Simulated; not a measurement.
# Sn4Li4Ni8, RPBE: a self-consistent calculation at fixed positions

Program: an electronic-structure code (development build), plane waves with its own PAW datasets. The cell is a slab in vacuum. It was generated, and needn't be a real material.

## Input

Lengths are in Å, energies in eV and positions fractional. Keys for the starting density, mixing and convergence are left out.

```yaml
crystal:
  lattice:
    - [4.280683, 0.0, 0.0]
    - [2.12911, 3.740692, 0.0]
    - [0.0, 0.0, 30.14495913]
  atoms:
    - { symbol: Sn, position: [0.792804, 0.737634, 0.34762588] }
    - { symbol: Sn, position: [0.431729, 0.485122, 0.46196936] }
    - { symbol: Sn, position: [0.146584, 0.112706, 0.58169206] }
    - { symbol: Sn, position: [0.777139, 0.777429, 0.69294179] }
    - { symbol: Li, position: [0.430786, 0.492103, 0.28197086] }
    - { symbol: Li, position: [0.107887, 0.144436, 0.40146344] }
    - { symbol: Li, position: [0.798847, 0.742115, 0.51543907] }
    - { symbol: Li, position: [0.507802, 0.4154, 0.63633873] }
    - { symbol: Ni, position: [0.452773, 0.448682, 0.37224064] }
    - { symbol: Ni, position: [0.102461, 0.114158, 0.49301658] }
    - { symbol: Ni, position: [0.774952, 0.791843, 0.60659714] }
    - { symbol: Ni, position: [0.393418, 0.470242, 0.71802914] }
    - { symbol: Ni, position: [0.181291, 0.102779, 0.31615967] }
    - { symbol: Ni, position: [0.817602, 0.801296, 0.43232757] }
    - { symbol: Ni, position: [0.465107, 0.40635, 0.54561038] }
    - { symbol: Ni, position: [0.156851, 0.055753, 0.6658098] }
kpoints:
  mp_grid: { grid: [5, 5, 1], shift: [0.0, 0.0, 0.0] }
magnetization:
  spin_polarized: false
scf:
  occupations: { method: fermi_dirac, width: 0.0617 }
  lower_state_search: "off"
hamiltonian:
  pseudopotentials: { kind: paw }
  xc: rpbe
efield:
  axis: 3
  dipole_correction: true
basis:
  ecutwfc: 420
```

## Result

- Free energy: -71711.4284 eV per cell, -4481.9643 eV per atom (its zero depends on the PAW datasets)
- Energy extrapolated to zero smearing: -71711.3633 eV per cell
- Valence electrons: 212
- k-points at the start of the run: 13
- Spin: not polarised

Electrons near each atom are the smooth valence density's integral over a sphere (radii in Å: Sn 1.40, Li 1.40, Ni 1.38). The spheres may overlap, only waves up to 11 Å⁻¹ are summed, and the values aren't ionic charges.

| Atom | Electrons |
|---|---|
| Sn 1 | 12.51 |
| Sn 2 | 12.51 |
| Sn 3 | 12.50 |
| Sn 4 | 12.50 |
| Li 5 | 2.57 |
| Li 6 | 3.08 |
| Li 7 | 3.14 |
| Li 8 | 3.13 |
| Ni 9 | 17.60 |
| Ni 10 | 17.56 |
| Ni 11 | 17.62 |
| Ni 12 | 17.42 |
| Ni 13 | 17.49 |
| Ni 14 | 17.62 |
| Ni 15 | 17.55 |
| Ni 16 | 17.64 |

Long-wave Fourier components of the smooth valence density, as its integral over the cell times exp(-iG·r), in electrons:

| h k l | d, Å | Re | Im |
|---|---|---|---|
| 0 0 1 | 30.145 | -144 | 14.9 |
| 0 0 2 | 15.072 | 15.8 | -4.60 |
| 0 0 3 | 10.048 | 46.7 | -13.6 |
| 0 0 4 | 7.536 | -16.3 | 8.49 |
| 0 0 5 | 6.029 | -27.1 | 12.5 |
| 0 0 6 | 5.024 | 20.9 | -14.1 |
| 0 0 7 | 4.306 | 12.0 | -11.2 |
| 0 0 8 | 3.768 | -21.3 | 30.8 |
| 0 1 0 | 3.741 | 0.64 | 0.10 |
| 1 0 0 | 3.720 | -5.96 | -16.5 |
| 0 1 1 | 3.712 | -6.66 | 2.36 |
| 0 1 -1 | 3.712 | 1.96 | -0.27 |
| 1 1 0 | 3.711 | 1.86 | 3.80 |
| 1 0 1 | 3.692 | 2.26 | 3.99 |

This state isn't known to be the ground state.
